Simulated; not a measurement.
# La4Sb4Au4, a composed functional: a self-consistent calculation at fixed positions

Program: an electronic-structure code (development build), plane waves with its own PAW datasets. The cell is disordered. It was generated, and needn't be a real material.

## Input

Lengths are in Å, energies in eV and positions fractional. Keys for the starting density, mixing and convergence are left out.

```yaml
crystal:
  lattice:
    - [7.601931, -1.293597, 0.258391]
    - [0.893837, 7.262553, -1.090522]
    - [-0.515521, 0.034252, 5.920365]
  atoms:
    - { symbol: La, position: [0.369806, 0.03596, 0.211011] }
    - { symbol: La, position: [0.723361, 0.77202, 0.419151] }
    - { symbol: Sb, position: [0.9281, 0.420639, 0.258145] }
    - { symbol: Sb, position: [0.738505, 0.321294, 0.599962] }
    - { symbol: Sb, position: [0.069538, 0.16612, 0.900891] }
    - { symbol: Sb, position: [0.493773, 0.605022, 0.781482] }
    - { symbol: Au, position: [0.620952, 0.322338, 0.023729] }
    - { symbol: Au, position: [0.490372, 0.035015, 0.718375] }
    - { symbol: Au, position: [0.000725, 0.101632, 0.437475] }
    - { symbol: Au, position: [0.786564, 0.888, 0.945979] }
    - { symbol: La, position: [0.085703, 0.642358, 0.742522] }
    - { symbol: La, position: [0.317989, 0.537461, 0.237596] }
kpoints:
  mp_grid: { grid: [3, 3, 3], shift: [0.5, 0.0, 0.5] }
magnetization:
  spin_polarized: false
scf:
  occupations: { method: gaussian, width: 0.0103 }
  lower_state_search: "off"
hamiltonian:
  pseudopotentials: { kind: paw }
  xc: { exchange: r2scan, correlation: pbe }
basis:
  ecutwfc: 500
```

## Result

- Free energy: -103700.6674 eV per cell, -8641.7223 eV per atom (its zero depends on the PAW datasets)
- Energy extrapolated to zero smearing: -103700.6670 eV per cell
- Valence electrons: 180
- k-points at the start of the run: 14
- Spin: not polarised

Electrons near each atom are the smooth valence density's integral over a sphere (radii in Å: La 1.40, Sb 1.40, Au 1.40). The spheres may overlap, only waves up to 11 Å⁻¹ are summed, and the values aren't ionic charges.

| Atom | Electrons |
|---|---|
| La 1 | 8.19 |
| La 2 | 8.25 |
| Sb 3 | 13.33 |
| Sb 4 | 13.17 |
| Sb 5 | 13.09 |
| Sb 6 | 13.16 |
| Au 7 | 17.99 |
| Au 8 | 17.89 |
| Au 9 | 17.90 |
| Au 10 | 17.84 |
| La 11 | 8.20 |
| La 12 | 8.29 |

Long-wave Fourier components of the smooth valence density, as its integral over the cell times exp(-iG·r), in electrons:

| h k l | d, Å | Re | Im |
|---|---|---|---|
| 1 0 0 | 7.691 | -2.45 | 30.6 |
| 0 1 0 | 7.300 | 10.7 | -24.6 |
| 0 0 1 | 5.863 | 10.6 | 16.0 |
| 1 -1 0 | 5.459 | 0.08 | 9.35 |
| 1 1 0 | 5.144 | 9.92 | -12.1 |
| 0 1 -1 | 4.961 | 6.30 | -12.0 |
| 1 0 -1 | 4.808 | -8.04 | 24.4 |
| 1 0 1 | 4.530 | -18.1 | -17.1 |
| 0 1 1 | 4.261 | -9.63 | 12.4 |
| 1 1 -1 | 4.192 | 6.06 | 15.8 |
| 1 -1 1 | 4.147 | 9.83 | -5.51 |
| 1 -1 -1 | 3.859 | 11.4 | -2.78 |
| 2 0 0 | 3.846 | 23.0 | -3.44 |
| 0 2 0 | 3.650 | 10.1 | -5.32 |

This state isn't known to be the ground state.
